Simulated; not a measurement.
# Si, PBE: a self-consistent calculation at fixed positions

Program: an electronic-structure code (development build), plane waves with its own PAW datasets. The system is an isolated atom, molecule or cluster in a periodic box.

## Input

Lengths are in Å, energies in eV and positions fractional. Keys for the starting density, mixing and convergence are left out.

```yaml
crystal:
  lattice:
    - [6.327847, 0.0, 0.0]
    - [0.0, 8.955066, 0.0]
    - [0.0, 0.0, 5.623058]
  atoms:
    - { symbol: Si, position: [0.743131, 0.022675, 0.351464] }
kpoints:
  mp_grid: { grid: [1, 1, 1], shift: [0.0, 0.0, 0.0] }
magnetization:
  spin_polarized: false
scf:
  occupations: { method: fermi_dirac }
  lower_state_search: "off"
hamiltonian:
  pseudopotentials: { kind: paw }
  xc: pbe
basis:
  ecutwfc: 420
```

## Result

- Free energy: -630.6851 eV per cell, -630.6851 eV per atom (its zero depends on the PAW datasets)
- Energy extrapolated to zero smearing: -630.5035 eV per cell
- Valence electrons: 4
- k-points at the start of the run: 1
- Spin: not polarised

Electrons near each atom are the smooth valence density's integral over a sphere (radii in Å: Si 1.40). The spheres may overlap, only waves up to 11 Å⁻¹ are summed, and the values aren't ionic charges.

| Atom | Electrons |
|---|---|
| Si 1 | 2.55 |

Long-wave Fourier components of the smooth valence density, as its integral over the cell times exp(-iG·r), in electrons:

| h k l | d, Å | Re | Im |
|---|---|---|---|
| 0 1 0 | 8.955 | 3.29 | -0.47 |
| 1 0 0 | 6.328 | -0.12 | 2.88 |
| 0 0 1 | 5.623 | -1.63 | -2.20 |
| 1 1 0 | 5.168 | 0.24 | 2.41 |
| 1 -1 0 | 5.168 | -0.45 | 2.38 |
| 0 1 1 | 4.762 | -1.62 | -1.64 |
| 0 1 -1 | 4.762 | -1.10 | 2.03 |
| 0 2 0 | 4.478 | 1.87 | -0.55 |
| 1 0 1 | 4.203 | 1.66 | -1.12 |
| 1 0 -1 | 4.203 | -1.56 | -1.26 |
| 1 1 1 | 3.805 | 1.26 | -1.14 |
| 1 1 -1 | 3.805 | -1.46 | -0.87 |
| 1 -1 1 | 3.805 | 1.53 | -0.74 |
| 1 -1 -1 | 3.805 | -1.15 | -1.24 |

This state isn't known to be the ground state.
